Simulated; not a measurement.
# K2In2Te4, r2SCAN: a self-consistent calculation at fixed positions

Program: an electronic-structure code (development build), plane waves with its own PAW datasets. The cell is strained, with displaced atoms. It was generated, and needn't be a real material.

## Input

Lengths are in Å, energies in eV and positions fractional. Keys for the starting density, mixing and convergence are left out.

```yaml
crystal:
  lattice:
    - [-4.244489, 4.202708, 3.731522]
    - [4.0387, -4.176014, 3.458151]
    - [4.275348, 4.206873, -3.700133]
  atoms:
    - { symbol: K, position: [0.258087, 0.262609, 0.01302] }
    - { symbol: K, position: [0.75164, 0.761296, 0.997209] }
    - { symbol: In, position: [0.753107, 0.263129, 0.502221] }
    - { symbol: In, position: [0.26953, 0.778959, 0.504023] }
    - { symbol: Te, position: [0.172515, 0.320099, 0.487841] }
    - { symbol: Te, position: [0.333265, 0.821418, 0.15035] }
    - { symbol: Te, position: [0.816985, 0.676696, 0.484509] }
    - { symbol: Te, position: [0.679734, 0.194006, 0.860788] }
kpoints:
  mp_grid: { grid: [4, 4, 3], shift: [0.0, 0.0, 0.0] }
magnetization:
  spin_polarized: false
scf:
  occupations: { method: fermi_dirac }
  lower_state_search: "off"
hamiltonian:
  pseudopotentials: { kind: paw }
  xc: r2scan
basis:
  ecutwfc: 500
```

## Result

- Free energy: -42294.5007 eV per cell, -5286.8126 eV per atom (its zero depends on the PAW datasets)
- Energy extrapolated to zero smearing: -42294.5006 eV per cell
- Valence electrons: 108
- k-points at the start of the run: 26
- Spin: not polarised

Electrons near each atom are the smooth valence density's integral over a sphere (radii in Å: K 1.40, In 1.40, Te 1.40). The spheres may overlap, only waves up to 11 Å⁻¹ are summed, and the values aren't ionic charges.

| Atom | Electrons |
|---|---|
| K 1 | 7.85 |
| K 2 | 7.85 |
| In 3 | 11.49 |
| In 4 | 11.49 |
| Te 5 | 14.19 |
| Te 6 | 14.23 |
| Te 7 | 14.21 |
| Te 8 | 14.22 |

Long-wave Fourier components of the smooth valence density, as the integral over the cell of the density times exp(-iG·r), in electrons:

| h k l | d, Å | Re | Im |
|---|---|---|---|
| 0 0 1 | 5.931 | -17.6 | -3.02 |
| 1 -1 0 | 5.886 | -17.4 | -0.48 |
| 1 0 -1 | 5.593 | 0.52 | 0.54 |
| 1 0 0 | 5.482 | -2.06 | 0.98 |
| 0 1 -1 | 5.440 | -1.94 | -0.62 |
| 0 1 0 | 5.283 | -0.26 | -0.76 |
| 1 -1 1 | 4.205 | 3.79 | -0.33 |
| 1 -1 -1 | 4.152 | 0.96 | 2.70 |
| 1 1 -1 | 3.590 | 15.2 | 1.85 |
| 1 0 -2 | 3.381 | 29.9 | -0.69 |
| 2 -1 -1 | 3.374 | -28.1 | 0.64 |
| 2 -1 0 | 3.362 | 31.8 | 0.76 |
| 0 1 -2 | 3.360 | -27.3 | 0.91 |
| 1 0 1 | 3.307 | -28.6 | 0.43 |

This state isn't known to be the ground state.
